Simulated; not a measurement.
# Ge4Mg2Cl4, PBE: a self-consistent calculation at fixed positions

Program: an electronic-structure code (development build), plane waves with its own PAW datasets. The cell is a known structure type with other elements put in, then strained and with its atoms displaced. It was generated, and needn't be a real material.

## Input

Lengths are in Å, energies in eV and positions fractional. Keys for the starting density, mixing and convergence are left out.

```yaml
crystal:
  lattice:
    - [7.343208, 0.004421, -0.038792]
    - [0.004421, 7.346479, 0.014484]
    - [-0.022786, 0.008508, 4.26768]
  atoms:
    - { symbol: Ge, position: [0.118445, 0.626953, 0.498727] }
    - { symbol: Ge, position: [0.375292, 0.120856, 0.49862] }
    - { symbol: Ge, position: [0.887141, 0.380556, 0.507899] }
    - { symbol: Ge, position: [0.610382, 0.87569, 0.505124] }
    - { symbol: Mg, position: [0.991331, 0.003103, 0.503455] }
    - { symbol: Mg, position: [0.499441, 0.501619, 0.507115] }
    - { symbol: Cl, position: [0.181356, 0.32451, 0.993512] }
    - { symbol: Cl, position: [0.672847, 0.175333, 0.994054] }
    - { symbol: Cl, position: [0.818429, 0.687149, 0.995574] }
    - { symbol: Cl, position: [0.325925, 0.82141, 0.002929] }
kpoints:
  mp_grid: { grid: [3, 3, 4], shift: [0.5, 0.5, 0.5] }
magnetization:
  spin_polarized: false
scf:
  occupations: { method: fermi_dirac }
  lower_state_search: "off"
hamiltonian:
  pseudopotentials: { kind: paw }
  xc: pbe
basis:
  ecutwfc: 420
```

## Result

- Free energy: -25346.4161 eV per cell, -2534.6416 eV per atom (its zero depends on the PAW datasets)
- Energy extrapolated to zero smearing: -25346.3246 eV per cell
- Valence electrons: 104
- k-points at the start of the run: 18
- Spin: not polarised

Electrons near each atom are the smooth valence density's integral over a sphere (radii in Å: Ge 1.40, Mg 1.40, Cl 1.28). The spheres may overlap, only waves up to 11 Å⁻¹ are summed, and the values aren't ionic charges.

| Atom | Electrons |
|---|---|
| Ge 1 | 12.61 |
| Ge 2 | 12.61 |
| Ge 3 | 12.62 |
| Ge 4 | 12.63 |
| Mg 5 | 8.70 |
| Mg 6 | 8.70 |
| Cl 7 | 6.13 |
| Cl 8 | 6.13 |
| Cl 9 | 6.13 |
| Cl 10 | 6.14 |

Long-wave Fourier components of the smooth valence density, as its integral over the cell times exp(-iG·r), in electrons:

| h k l | d, Å | Re | Im |
|---|---|---|---|
| 0 1 0 | 7.346 | 0.38 | 0.80 |
| 1 0 0 | 7.343 | -0.35 | -0.74 |
| 1 1 0 | 5.197 | -13.2 | -0.54 |
| 1 -1 0 | 5.190 | -12.4 | 0.90 |
| 0 0 1 | 4.268 | -41.7 | 1.69 |
| 1 0 -1 | 3.707 | 0.26 | 0.56 |
| 0 1 1 | 3.696 | 0.54 | -0.70 |
| 0 1 -1 | 3.684 | -0.22 | 0.13 |
| 0 2 0 | 3.673 | 5.04 | -0.18 |
| 1 0 1 | 3.673 | -1.44 | 0.66 |
| 2 0 0 | 3.671 | 8.66 | 0.90 |
| 1 -1 -1 | 3.313 | 4.50 | -0.37 |
| 1 1 -1 | 3.306 | 3.23 | 1.26 |
| 1 1 1 | 3.290 | 4.07 | 1.19 |

This state isn't known to be the ground state.
